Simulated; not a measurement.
# VF3K, LC-ωPBE: a self-consistent calculation at fixed positions

Program: an electronic-structure code (development build), plane waves with its own PAW datasets. The cell is strained, with displaced atoms. It was generated, and needn't be a real material.

## Input

Lengths are in Å, energies in eV and positions fractional. Keys for the starting density, mixing and convergence are left out.

```yaml
crystal:
  lattice:
    - [4.09668, 0.049762, 0.013949]
    - [0.049762, 4.168536, -0.011608]
    - [0.013949, -0.011608, 4.262592]
  atoms:
    - { symbol: V, position: [0.507632, 0.524809, 0.512229], spin: 2.0 }
    - { symbol: F, position: [0.5093, 0.473148, 0.998902] }
    - { symbol: F, position: [0.966211, 0.532079, 0.542846] }
    - { symbol: F, position: [0.483223, 0.975266, 0.515776] }
    - { symbol: K, position: [0.022915, 0.020519, 0.003163] }
kpoints:
  mp_grid: { grid: [5, 4, 4], shift: [0, 0, 0] }
magnetization:
  spin_polarized: true
scf:
  occupations: { method: fermi_dirac }
hamiltonian:
  pseudopotentials: { kind: paw }
  xc: lc_wpbe
basis:
  ecutwfc: 420
```

## Result

- Free energy: -6886.8218 eV per cell, -1377.3644 eV per atom (its zero depends on the PAW datasets)
- Energy extrapolated to zero smearing: -6886.8218 eV per cell
- Valence electrons: 43
- k-points at the start of the run: 42
- Spin: collinear
- Total spin moment of the cell: about 3.0 μB

Electrons near each atom are the smooth valence density's integral over a sphere (radii in Å: V 1.40, F 0.96, K 1.40). The spheres may overlap, only waves up to 11 Å⁻¹ are summed, and the values aren't ionic charges. The spin moments are the program's own, from other spheres that don't overlap.

| Atom | Electrons | Spin moment, μB |
|---|---|---|
| V 1 | 12.52 | 2.08 |
| F 2 | 6.74 | 0.02 |
| F 3 | 6.79 | 0.03 |
| F 4 | 6.78 | 0.03 |
| K 5 | 7.82 | 0.00 |

Long-wave Fourier components of the smooth valence density, as its integral over the cell times exp(-iG·r), in electrons:

| h k l | d, Å | Re | Im |
|---|---|---|---|
| 0 0 1 | 4.263 | -9.64 | 3.01 |
| 0 1 0 | 4.168 | -9.68 | 1.91 |
| 1 0 0 | 4.096 | -9.99 | 0.59 |
| 0 1 -1 | 2.988 | 8.05 | -3.14 |
| 0 1 1 | 2.972 | 7.03 | -6.47 |
| 1 0 1 | 2.963 | 7.69 | -1.22 |
| 1 1 0 | 2.957 | 7.57 | -3.92 |
| 1 0 -1 | 2.943 | 8.23 | -1.46 |
| 1 -1 0 | 2.887 | 7.89 | -2.34 |
| 1 1 1 | 2.431 | 11.2 | 0.96 |
| 1 1 -1 | 2.429 | 10.7 | 3.47 |
| 1 -1 1 | 2.400 | 11.0 | -1.43 |
| 1 -1 -1 | 2.381 | 10.0 | 0.85 |
| 0 0 2 | 2.131 | 21.7 | -4.06 |

This state isn't known to be the ground state. A hybrid can settle in a wrong state on a partly filled d or f shell, so these values are doubtful.
